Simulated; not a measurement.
# PbTa3, a composed functional: a self-consistent calculation at fixed positions

Program: an electronic-structure code (development build), plane waves with its own PAW datasets. The cell is a known structure type with other elements put in, then strained and with its atoms displaced. It was generated, and needn't be a real material.

## Input

Lengths are in Å, energies in eV and positions fractional. Keys for the starting density, mixing and convergence are left out.

```yaml
crystal:
  lattice:
    - [5.530874, 0.18295, -0.004384]
    - [0.18295, 5.201895, -0.134882]
    - [-0.004384, -0.134882, 5.737048]
  atoms:
    - { symbol: Pb, position: [0.011307, 0.960374, 0.000681] }
    - { symbol: Ta, position: [0.497585, 0.01856, 0.507716] }
    - { symbol: Ta, position: [0.048471, 0.441811, 0.513803] }
    - { symbol: Ta, position: [0.52623, 0.530368, 0.024764] }
kpoints:
  mp_grid: { grid: [3, 4, 3], shift: [0.5, 0.0, 0.5] }
magnetization:
  spin_polarized: false
scf:
  occupations: { method: fermi_dirac }
  lower_state_search: "off"
hamiltonian:
  pseudopotentials: { kind: paw }
  xc: { exchange: { rpw86: 0.67, b88: 0.33 }, correlation: pbesol }
basis:
  ecutwfc: 420
```

## Result

- Free energy: -42002.6844 eV per cell, -10500.6711 eV per atom (its zero depends on the PAW datasets)
- Energy extrapolated to zero smearing: -42002.5190 eV per cell
- Valence electrons: 53
- k-points at the start of the run: 19
- Spin: not polarised

Electrons near each atom are the smooth valence density's integral over a sphere (radii in Å: Pb 1.40, Ta 1.40). The spheres may overlap, only waves up to 11 Å⁻¹ are summed, and the values aren't ionic charges.

| Atom | Electrons |
|---|---|
| Pb 1 | 11.84 |
| Ta 2 | 10.57 |
| Ta 3 | 10.56 |
| Ta 4 | 10.54 |

Long-wave Fourier components of the smooth valence density, as its integral over the cell times exp(-iG·r), in electrons:

| h k l | d, Å | Re | Im |
|---|---|---|---|
| 0 0 1 | 5.732 | 0.92 | -0.28 |
| 1 0 0 | 5.521 | 0.65 | -2.43 |
| 0 1 0 | 5.188 | 1.49 | -0.18 |
| 1 0 1 | 3.978 | 2.19 | 4.96 |
| 1 0 -1 | 3.974 | 1.32 | 1.85 |
| 0 1 -1 | 3.945 | -0.02 | 7.02 |
| 1 1 0 | 3.916 | 0.49 | -0.95 |
| 0 1 1 | 3.755 | 1.17 | 8.57 |
| 1 -1 0 | 3.659 | 2.55 | 1.25 |
| 1 1 -1 | 3.290 | 29.0 | 0.74 |
| 1 1 1 | 3.180 | 27.2 | -3.13 |
| 1 -1 1 | 3.135 | 25.4 | -7.31 |
| 1 -1 -1 | 3.035 | 25.1 | -3.53 |
| 0 0 2 | 2.866 | 24.8 | -3.53 |

This state isn't known to be the ground state.
